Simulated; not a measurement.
# RbZn4As3, a composed functional: a self-consistent calculation at fixed positions

Program: an electronic-structure code (development build), plane waves with its own PAW datasets. The cell is a known structure type with other elements put in, then strained and with its atoms displaced. It was generated, and needn't be a real material.

## Input

Lengths are in Å, energies in eV and positions fractional. Keys for the starting density, mixing and convergence are left out.

```yaml
crystal:
  lattice:
    - [2.366429, 3.924354, 0.067232]
    - [-2.120184, 3.782184, -0.0956]
    - [0.345691, -2.611874, 11.580363]
  atoms:
    - { symbol: Rb, position: [0.494587, 0.503088, 0.495363] }
    - { symbol: Zn, position: [0.103875, 0.093362, 0.274598] }
    - { symbol: Zn, position: [0.911056, 0.927802, 0.724649] }
    - { symbol: Zn, position: [0.303972, 0.288317, 0.901812] }
    - { symbol: Zn, position: [0.713232, 0.686025, 0.101632] }
    - { symbol: As, position: [0.215468, 0.23834, 0.679018] }
    - { symbol: As, position: [0.76941, 0.780686, 0.320677] }
    - { symbol: As, position: [0.998567, 0.000731, 0.995985] }
kpoints:
  mp_grid: { grid: [5, 5, 2], shift: [0.5, 0.5, 0.5] }
magnetization:
  spin_polarized: false
scf:
  occupations: { method: cold, width: 0.0654 }
  lower_state_search: "off"
hamiltonian:
  pseudopotentials: { kind: paw }
  xc:
    exchange: { pbe: { weight: 1.0, kappa: 0.75, mu: 0.2525 } }
    correlation: lyp
basis:
  ecutwfc: 420
```

## Result

- Free energy: -31229.6999 eV per cell, -3903.7125 eV per atom (its zero depends on the PAW datasets)
- Energy extrapolated to zero smearing: -31229.6999 eV per cell
- Valence electrons: 102
- k-points at the start of the run: 25
- Spin: not polarised

Electrons near each atom are the smooth valence density's integral over a sphere (radii in Å: Rb 1.40, Zn 1.40, As 1.40). The spheres may overlap, only waves up to 11 Å⁻¹ are summed, and the values aren't ionic charges.

| Atom | Electrons |
|---|---|
| Rb 1 | 7.53 |
| Zn 2 | 11.08 |
| Zn 3 | 11.09 |
| Zn 4 | 11.00 |
| Zn 5 | 11.02 |
| As 6 | 14.09 |
| As 7 | 14.09 |
| As 8 | 13.95 |

Long-wave Fourier components of the smooth valence density, as its integral over the cell times exp(-iG·r), in electrons:

| h k l | d, Å | Re | Im |
|---|---|---|---|
| 0 0 1 | 11.547 | 8.80 | -0.09 |
| 0 0 2 | 5.774 | -10.2 | 0.79 |
| 1 0 0 | 3.979 | 20.6 | -0.33 |
| 0 0 3 | 3.849 | 31.6 | 0.71 |
| 1 1 -1 | 3.828 | 18.7 | -2.22 |
| 1 0 -1 | 3.827 | -12.1 | -0.95 |
| 1 1 0 | 3.747 | -12.6 | -0.93 |
| 0 1 -1 | 3.729 | -13.6 | -1.12 |
| 0 1 0 | 3.714 | 19.5 | -1.69 |
| 1 0 1 | 3.700 | 28.7 | 1.79 |
| 1 1 -2 | 3.530 | 27.5 | 0.74 |
| 0 1 -2 | 3.404 | -14.3 | -1.74 |
| 0 1 1 | 3.369 | 27.9 | 0.28 |
| 1 0 -2 | 3.364 | -14.5 | 1.77 |

This state isn't known to be the ground state.
